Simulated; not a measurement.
# TiPbO3, a composed functional: a self-consistent calculation at fixed positions

Program: an electronic-structure code (development build), plane waves with its own PAW datasets. The cell is strained, with displaced atoms. It was generated, and needn't be a real material.

## Input

Lengths are in Å, energies in eV and positions fractional. Keys for the starting density, mixing and convergence are left out.

```yaml
crystal:
  lattice:
    - [3.734617, 0.078984, -0.052565]
    - [0.078984, 3.986005, -0.025435]
    - [-0.055944, -0.027069, 4.258645]
  atoms:
    - { symbol: Ti, position: [0.99483, 0.002868, 0.034234], spin: 1.0 }
    - { symbol: Pb, position: [0.506005, 0.500878, 0.505808], spin: 0.0 }
    - { symbol: O, position: [0.999219, 0.005402, 0.607152], spin: 0.0 }
    - { symbol: O, position: [0.500326, 0.002903, 0.115937], spin: 0.0 }
    - { symbol: O, position: [0.994474, 0.497507, 0.108559], spin: 0.0 }
kpoints:
  mp_grid: { grid: [3, 3, 3], shift: [0, 0, 0] }
magnetization:
  spin_polarized: true
scf:
  occupations: { method: gaussian, width: 0.015 }
hamiltonian:
  pseudopotentials: { kind: paw }
  xc: { preset: r2scan0, exx: 0.093 }
basis:
  ecutwfc: 500
```

## Result

The hybrid ran on the mesh above. Its free energy and density were then corrected to a 5×5×4 mesh, by adding the change that an r2SCAN run showed between the two meshes.

- Free energy: -16133.7040 eV per cell, -3226.7408 eV per atom (its zero depends on the PAW datasets)
- Valence electrons: 44
- k-points at the start of the run: 14
- Spin: collinear, with every site's spin moment under 0.01 μB

Electrons near each atom are the smooth valence density's integral over a sphere (radii in Å: Ti 1.40, Pb 1.40, O 0.95). The spheres may overlap, only waves up to 11 Å⁻¹ are summed, and the values aren't ionic charges.

| Atom | Electrons |
|---|---|
| Ti 1 | 11.95 |
| Pb 2 | 11.80 |
| O 3 | 5.71 |
| O 4 | 5.80 |
| O 5 | 5.73 |

Long-wave Fourier components of the smooth valence density, as the integral over the cell of the density times exp(-iG·r), in electrons:

| h k l | d, Å | Re | Im |
|---|---|---|---|
| 0 0 1 | 4.257 | 2.80 | -5.02 |
| 0 1 0 | 3.983 | 4.31 | -0.46 |
| 1 0 0 | 3.731 | 4.29 | 0.82 |
| 0 1 -1 | 2.926 | 10.5 | -1.03 |
| 0 1 1 | 2.892 | 10.3 | 0.69 |
| 1 0 -1 | 2.844 | 10.3 | -1.11 |
| 1 1 0 | 2.780 | 9.22 | -0.46 |
| 1 0 1 | 2.769 | 10.3 | 1.21 |
| 1 -1 0 | 2.670 | 8.83 | 0.14 |
| 1 1 -1 | 2.358 | -8.61 | -5.89 |
| 1 1 1 | 2.298 | -8.25 | 6.33 |
| 1 -1 -1 | 2.273 | -8.05 | -5.72 |
| 1 -1 1 | 2.250 | -8.13 | 6.12 |
| 0 0 2 | 2.129 | 11.2 | -12.3 |

This state isn't known to be the ground state. A hybrid can settle in a wrong state on a partly filled d or f shell, so these values are doubtful.
